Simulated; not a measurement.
# GeLu, a composed functional: a self-consistent calculation at fixed positions

Program: an electronic-structure code (development build), plane waves with its own PAW datasets. The cell is a known structure type with other elements put in, at an estimated volume. It was generated, and needn't be a real material.

## Input

Lengths are in Å, energies in eV and positions fractional. Keys for the starting density, mixing and convergence are left out.

```yaml
crystal:
  lattice:
    - [0.0, 2.837771, 2.837771]
    - [2.837771, 0.0, 2.837771]
    - [2.837771, 2.837771, 0.0]
  atoms:
    - { symbol: Ge, position: [0.0, 0.0, 0.0] }
    - { symbol: Lu, position: [0.5, 0.5, 0.5] }
kpoints:
  mp_grid: { grid: [6, 6, 6], shift: [0.0, 0.0, 0.0] }
magnetization:
  spin_polarized: false
scf:
  occupations: { method: fermi_dirac, width: 0.1351 }
  lower_state_search: "off"
hamiltonian:
  pseudopotentials: { kind: paw }
  xc: { exchange: r2scan, correlation: pbesol }
basis:
  ecutwfc: 500
```

## Result

- Free energy: -19065.1670 eV per cell, -9532.5835 eV per atom (its zero depends on the PAW datasets)
- Energy extrapolated to zero smearing: -19065.1276 eV per cell
- Valence electrons: 39
- k-points at the start of the run: 16
- Spin: not polarised

Electrons near each atom are the smooth valence density's integral over a sphere (radii in Å: Ge 1.40, Lu 1.40). The spheres may overlap, only waves up to 11 Å⁻¹ are summed, and the values aren't ionic charges.

| Atom | Electrons |
|---|---|
| Ge 1 | 13.05 |
| Lu 2 | 22.86 |

Long-wave Fourier components of the smooth valence density, as its integral over the cell times exp(-iG·r), in electrons:

| h k l | d, Å | Re | Im |
|---|---|---|---|
| 0 1 0 | 3.277 | -7.78 | 0.00 |
| 1 0 0 | 3.277 | -7.78 | 0.00 |
| 1 1 1 | 3.277 | -7.78 | 0.00 |
| 0 0 1 | 3.277 | -7.78 | 0.00 |
| 0 1 1 | 2.838 | 26.0 | 0.00 |
| 1 0 1 | 2.838 | 26.0 | 0.00 |
| 1 1 0 | 2.838 | 26.0 | 0.00 |
| 0 1 -1 | 2.007 | 19.9 | 0.00 |
| 1 0 -1 | 2.007 | 19.9 | 0.00 |
| 1 1 2 | 2.007 | 19.9 | 0.00 |
| 1 2 1 | 2.007 | 19.9 | 0.00 |
| 1 -1 0 | 2.007 | 19.9 | 0.00 |
| 2 1 1 | 2.007 | 19.9 | 0.00 |
| 0 1 2 | 1.711 | -4.18 | 0.00 |

This state isn't known to be the ground state.
